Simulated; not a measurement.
# Si2NdCo2, a composed functional +U: a self-consistent calculation at fixed positions

Program: an electronic-structure code (development build), plane waves with its own PAW datasets. The cell matches entry 1521865 of the Crystallography Open Database, at 0.976 times its volume per atom.

## Input

Lengths are in Å, energies in eV and positions fractional. Keys for the starting density, mixing and convergence are left out.

```yaml
crystal:
  lattice:
    - [-1.96426767, 1.96426767, 4.91562945]
    - [1.96426767, -1.96426767, 4.91562945]
    - [1.96426767, 1.96426767, -4.91562945]
  symmetry: { detect: false, time_reversal: true }
  atoms:
    - { symbol: Si, position: [0.38, 0.38, 0.0] }
    - { symbol: Si, position: [0.62, 0.62, 0.0] }
    - { symbol: Nd, position: [0.0, 0.0, 0.0] }
    - { symbol: Co, position: [0.75, 0.25, 0.5] }
    - { symbol: Co, position: [0.25, 0.75, 0.5] }
kpoints:
  mp_grid: { grid: [5, 5, 6], shift: [0.5, 0.5, 0.5] }
magnetization:
  spin_polarized: false
scf:
  occupations: { method: fermi_dirac }
hamiltonian:
  pseudopotentials: { kind: paw }
  xc: { exchange: rpbe, correlation: none }
  hubbard:
    projectors: all-electron-ortho-atomic
    sites:
      - { species: Co, l: d, u_eff: 6.2 }
      - { species: Nd, l: f, u_eff: 2.51 }
basis:
  ecutwfc: 420
```

## Result

- Free energy: -18680.0344 eV per cell, -3736.0069 eV per atom (its zero depends on the PAW datasets)
- Energy extrapolated to zero smearing: -18679.9730 eV per cell
- Valence electrons: 56
- k-points at the start of the run: 75
- Spin: not polarised

Electrons near each atom are the smooth valence density's integral over a sphere (radii in Å: Si 1.40, Nd 1.40, Co 1.39). The spheres may overlap, only waves up to 11 Å⁻¹ are summed, and the values aren't ionic charges.

| Atom | Electrons |
|---|---|
| Si 1 | 3.79 |
| Si 2 | 3.79 |
| Nd 3 | 11.61 |
| Co 4 | 17.02 |
| Co 5 | 17.02 |

Eigenvalues of the Hubbard occupation matrices (for one spin):

- Nd 3 4f: 0.01 0.01 0.02 0.02 0.03 0.56 0.97
- Co 4 3d: 0.50 0.84 0.88 0.88 0.93
- Co 5 3d: 0.50 0.84 0.88 0.88 0.93

Long-wave Fourier components of the smooth valence density, as its integral over the cell times exp(-iG·r), in electrons:

| h k l | d, Å | Re | Im |
|---|---|---|---|
| 1 1 -1 | 4.916 | -19.7 | 0.00 |
| 1 0 -1 | 3.648 | 5.59 | 0.00 |
| 0 1 0 | 3.648 | 5.59 | 0.00 |
| 0 1 -1 | 3.648 | 5.60 | 0.00 |
| 1 0 0 | 3.648 | 5.59 | 0.00 |
| 1 -1 0 | 2.778 | -16.9 | 0.00 |
| 0 0 1 | 2.778 | -16.9 | 0.00 |
| 2 1 -2 | 2.517 | 5.73 | 0.00 |
| 1 2 -2 | 2.517 | 5.76 | 0.00 |
| 1 2 -1 | 2.517 | 5.73 | 0.00 |
| 2 1 -1 | 2.517 | 5.75 | 0.00 |
| 2 2 -2 | 2.458 | 26.1 | 0.00 |
| 0 2 -1 | 2.418 | 27.1 | 0.00 |
| 1 1 0 | 2.418 | 27.1 | 0.00 |

This state isn't known to be the ground state.
